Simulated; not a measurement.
# Ba2CuWO6, r2SCAN +U: a self-consistent calculation at fixed positions

Program: an electronic-structure code (development build), plane waves with its own PAW datasets. The cell is a slab in vacuum. It was generated, and needn't be a real material.

## Input

Lengths are in Å, energies in eV and positions fractional. Keys for the starting density, mixing and convergence are left out.

```yaml
crystal:
  lattice:
    - [5.730599, 0.0, 0.0]
    - [-0.08295, -5.597561, 0.0]
    - [0.0, 0.0, 19.52055792]
  atoms:
    - { symbol: Ba, position: [0.115779, 0.362644, 0.55239821], spin: 0.0 }
    - { symbol: Ba, position: [0.612716, 0.859487, 0.54682401], spin: 0.0 }
    - { symbol: Cu, position: [0.1128, 0.877828, 0.43906752], spin: -1.0 }
    - { symbol: W, position: [0.582887, 0.374575, 0.43543837], spin: 1.0 }
    - { symbol: O, position: [0.345837, 0.613062, 0.44068512], spin: 0.0 }
    - { symbol: O, position: [0.377648, 0.118048, 0.43577876], spin: 0.0 }
    - { symbol: O, position: [0.857019, 0.142798, 0.43723694], spin: 0.0 }
    - { symbol: O, position: [0.844915, 0.639799, 0.43916785], spin: 0.0 }
    - { symbol: O, position: [0.60223, 0.365159, 0.53324119], spin: 0.0 }
    - { symbol: O, position: [0.110944, 0.855934, 0.56456163], spin: 0.0 }
kpoints:
  mp_grid: { grid: [3, 3, 1], shift: [0.0, 0.0, 0.0] }
magnetization:
  spin_polarized: true
scf:
  occupations: { method: fermi_dirac }
hamiltonian:
  pseudopotentials: { kind: paw }
  xc: r2scan
  hubbard:
    projectors: all-electron-ortho-atomic
    sites: [{ species: Cu, l: d, u: 6.25, j: 0.63 }]
efield:
  axis: 3
  dipole_correction: true
basis:
  ecutwfc: 500
```

## Result

- Free energy: -32371.1457 eV per cell, -3237.1146 eV per atom (its zero depends on the PAW datasets)
- Energy extrapolated to zero smearing: -32371.1450 eV per cell
- Valence electrons: 89
- k-points at the start of the run: 5
- Spin: collinear
- Total spin moment of the cell: about -1.0 μB

Electrons near each atom are the smooth valence density's integral over a sphere (radii in Å: Ba 1.40, Cu 1.40, W 1.40, O 0.95). The spheres may overlap, only waves up to 11 Å⁻¹ are summed, and the values aren't ionic charges. The spin moments are the program's own, from other spheres that don't overlap.

| Atom | Electrons | Spin moment, μB |
|---|---|---|
| Ba 1 | 7.33 | 0.00 |
| Ba 2 | 7.35 | 0.00 |
| Cu 3 | 18.41 | -0.78 |
| W 4 | 12.89 | -0.01 |
| O 5 | 5.70 | -0.04 |
| O 6 | 5.75 | -0.04 |
| O 7 | 5.62 | -0.06 |
| O 8 | 5.62 | -0.07 |
| O 9 | 5.71 | 0.00 |
| O 10 | 5.53 | 0.00 |

Eigenvalues of the Hubbard occupation matrices (spin up; spin down):

- Cu 3 3d: 0.25 0.99 0.99 0.99 0.99; 0.99 0.99 0.99 0.99 0.99

Long-wave Fourier components of the smooth valence density, as its integral over the cell times exp(-iG·r), in electrons:

| h k l | d, Å | Re | Im |
|---|---|---|---|
| 0 0 1 | 19.521 | -82.0 | -12.1 |
| 0 0 2 | 9.760 | 62.9 | 21.7 |
| 0 0 3 | 6.507 | -36.3 | -27.1 |
| 1 0 0 | 5.730 | 3.05 | -5.66 |
| 0 1 0 | 5.598 | 4.33 | 4.60 |
| 1 0 1 | 5.498 | -3.34 | 5.04 |
| 1 0 -1 | 5.498 | -1.82 | 5.02 |
| 0 1 1 | 5.381 | -3.46 | -5.35 |
| 0 1 -1 | 5.381 | -4.18 | -3.00 |
| 1 0 2 | 4.941 | 2.98 | -2.88 |
| 1 0 -2 | 4.941 | -0.43 | -3.64 |
| 0 0 4 | 4.880 | 8.01 | 27.3 |
| 0 1 2 | 4.856 | 1.38 | 5.32 |
| 0 1 -2 | 4.856 | 3.40 | 0.60 |

This state isn't known to be the ground state.
